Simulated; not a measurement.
# Pt4Er, PBE: a self-consistent calculation at fixed positions

Program: an electronic-structure code (development build), plane waves with its own PAW datasets. The cell is a known structure type with other elements put in, at an estimated volume. It was generated, and needn't be a real material.

## Input

Lengths are in Å, energies in eV and positions fractional. Keys for the starting density, mixing and convergence are left out.

```yaml
crystal:
  lattice:
    - [0.0, 0.0, 4.051262]
    - [3.266779, -3.266779, 2.025631]
    - [3.266779, 3.266779, -2.025631]
  atoms:
    - { symbol: Pt, position: [0.4, 0.8, 0.6] }
    - { symbol: Pt, position: [0.2, 0.4, 0.8] }
    - { symbol: Pt, position: [0.6, 0.2, 0.4] }
    - { symbol: Pt, position: [0.8, 0.6, 0.2] }
    - { symbol: Er, position: [0.0, 0.0, 0.0] }
kpoints:
  mp_grid: { grid: [5, 4, 4], shift: [0.0, 0.0, 0.0] }
magnetization:
  spin_polarized: false
scf:
  occupations: { method: fermi_dirac, width: 0.0143 }
  lower_state_search: "off"
hamiltonian:
  pseudopotentials: { kind: paw }
  xc: pbe
basis:
  ecutwfc: 420
```

## Result

- Free energy: -62180.3034 eV per cell, -12436.0607 eV per atom (its zero depends on the PAW datasets)
- Energy extrapolated to zero smearing: -62180.2945 eV per cell
- Valence electrons: 94
- k-points at the start of the run: 42
- Spin: not polarised

Electrons near each atom are the smooth valence density's integral over a sphere (radii in Å: Pt 1.40, Er 1.40). The spheres may overlap, only waves up to 11 Å⁻¹ are summed, and the values aren't ionic charges.

| Atom | Electrons |
|---|---|
| Pt 1 | 16.93 |
| Pt 2 | 16.93 |
| Pt 3 | 16.93 |
| Pt 4 | 16.93 |
| Er 5 | 20.26 |

Long-wave Fourier components of the smooth valence density, as its integral over the cell times exp(-iG·r), in electrons:

| h k l | d, Å | Re | Im |
|---|---|---|---|
| 0 0 1 | 4.620 | 3.65 | 0.00 |
| 0 1 0 | 4.620 | 3.65 | 0.00 |
| 1 0 0 | 3.443 | 3.63 | 0.00 |
| 1 0 -1 | 3.443 | 3.63 | 0.00 |
| 1 1 0 | 3.443 | 3.63 | 0.00 |
| 1 1 -1 | 3.443 | 3.63 | 0.00 |
| 0 1 1 | 3.267 | 3.59 | 0.00 |
| 0 1 -1 | 3.267 | 3.59 | 0.00 |
| 1 0 1 | 2.370 | 45.2 | 0.00 |
| 1 0 -2 | 2.370 | 3.80 | 0.00 |
| 1 1 1 | 2.370 | 3.80 | 0.00 |
| 1 1 -2 | 2.370 | 45.2 | 0.00 |
| 1 2 0 | 2.370 | 45.2 | 0.00 |
| 1 2 -1 | 2.370 | 3.80 | 0.00 |

This state isn't known to be the ground state.
